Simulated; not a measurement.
# Li4Mn2Si2O8, r2SCAN: a self-consistent calculation at fixed positions

Program: an electronic-structure code (development build), plane waves with its own PAW datasets. The cell is a slab in vacuum. It was generated, and needn't be a real material.

## Input

Lengths are in Å, energies in eV and positions fractional. Keys for the starting density, mixing and convergence are left out.

```yaml
crystal:
  lattice:
    - [5.5323, 0.0, 0.0]
    - [0.005163, 5.098653, 0.0]
    - [0.0, 0.0, 22.24048315]
  atoms:
    - { symbol: Li, position: [0.830368, 0.990711, 0.54346099] }
    - { symbol: Li, position: [0.1706, 0.503958, 0.54302783] }
    - { symbol: Li, position: [0.835536, 0.991356, 0.39467926] }
    - { symbol: Li, position: [0.175461, 0.494176, 0.39713723] }
    - { symbol: Mn, position: [0.33253, 0.988973, 0.47010433] }
    - { symbol: Mn, position: [0.666612, 0.494082, 0.61781406] }
    - { symbol: Si, position: [0.318552, 0.985481, 0.61265611] }
    - { symbol: Si, position: [0.674661, 0.48159, 0.4689691] }
    - { symbol: O, position: [0.689934, 0.153146, 0.47039286] }
    - { symbol: O, position: [0.321741, 0.653021, 0.61461696] }
    - { symbol: O, position: [0.381319, 0.582904, 0.47121267] }
    - { symbol: O, position: [0.616182, 0.079872, 0.6140508] }
    - { symbol: O, position: [0.181623, 0.095377, 0.55321072] }
    - { symbol: O, position: [0.810131, 0.607158, 0.530746] }
    - { symbol: O, position: [0.172388, 0.100355, 0.38218594] }
    - { symbol: O, position: [0.833203, 0.593458, 0.40609913] }
kpoints:
  mp_grid: { grid: [3, 4, 1], shift: [0.5, 0.0, 0.0] }
magnetization:
  spin_polarized: false
scf:
  occupations: { method: fermi_dirac }
  lower_state_search: "off"
hamiltonian:
  pseudopotentials: { kind: paw }
  xc: r2scan
efield:
  axis: 3
  dipole_correction: true
  amplitude: -0.207
basis:
  ecutwfc: 500
```

## Result

- Free energy: -14458.4617 eV per cell, -903.6539 eV per atom (its zero depends on the PAW datasets)
- Energy extrapolated to zero smearing: -14458.2979 eV per cell
- Valence electrons: 98
- k-points at the start of the run: 7
- Spin: not polarised

Electrons near each atom are the smooth valence density's integral over a sphere (radii in Å: Li 1.40, Mn 1.40, Si 1.40, O 0.95). The spheres may overlap, only waves up to 11 Å⁻¹ are summed, and the values aren't ionic charges.

| Atom | Electrons |
|---|---|
| Li 1 | 3.42 |
| Li 2 | 3.29 |
| Li 3 | 3.04 |
| Li 4 | 3.04 |
| Mn 5 | 14.06 |
| Mn 6 | 14.00 |
| Si 7 | 5.48 |
| Si 8 | 6.06 |
| O 9 | 5.79 |
| O 10 | 5.74 |
| O 11 | 5.78 |
| O 12 | 5.71 |
| O 13 | 5.82 |
| O 14 | 5.78 |
| O 15 | 5.45 |
| O 16 | 5.71 |

Long-wave Fourier components of the smooth valence density, as its integral over the cell times exp(-iG·r), in electrons:

| h k l | d, Å | Re | Im |
|---|---|---|---|
| 0 0 1 | 22.241 | -84.3 | 8.44 |
| 0 0 2 | 11.120 | 50.4 | -10.7 |
| 0 0 3 | 7.413 | -12.6 | 4.82 |
| 0 0 4 | 5.560 | -12.7 | 5.92 |
| 1 0 0 | 5.532 | -13.4 | -0.02 |
| 1 0 1 | 5.369 | 4.81 | -8.60 |
| 1 0 -1 | 5.369 | 18.0 | 11.1 |
| 0 1 0 | 5.099 | 0.09 | 0.85 |
| 0 1 1 | 4.970 | -3.14 | -8.29 |
| 0 1 -1 | 4.970 | -0.22 | 6.49 |
| 1 0 2 | 4.953 | 3.04 | 8.59 |
| 1 0 -2 | 4.953 | -16.2 | -17.2 |
| 0 1 2 | 4.635 | 7.43 | 11.8 |
| 0 1 -2 | 4.635 | 3.77 | -9.93 |

This state isn't known to be the ground state.
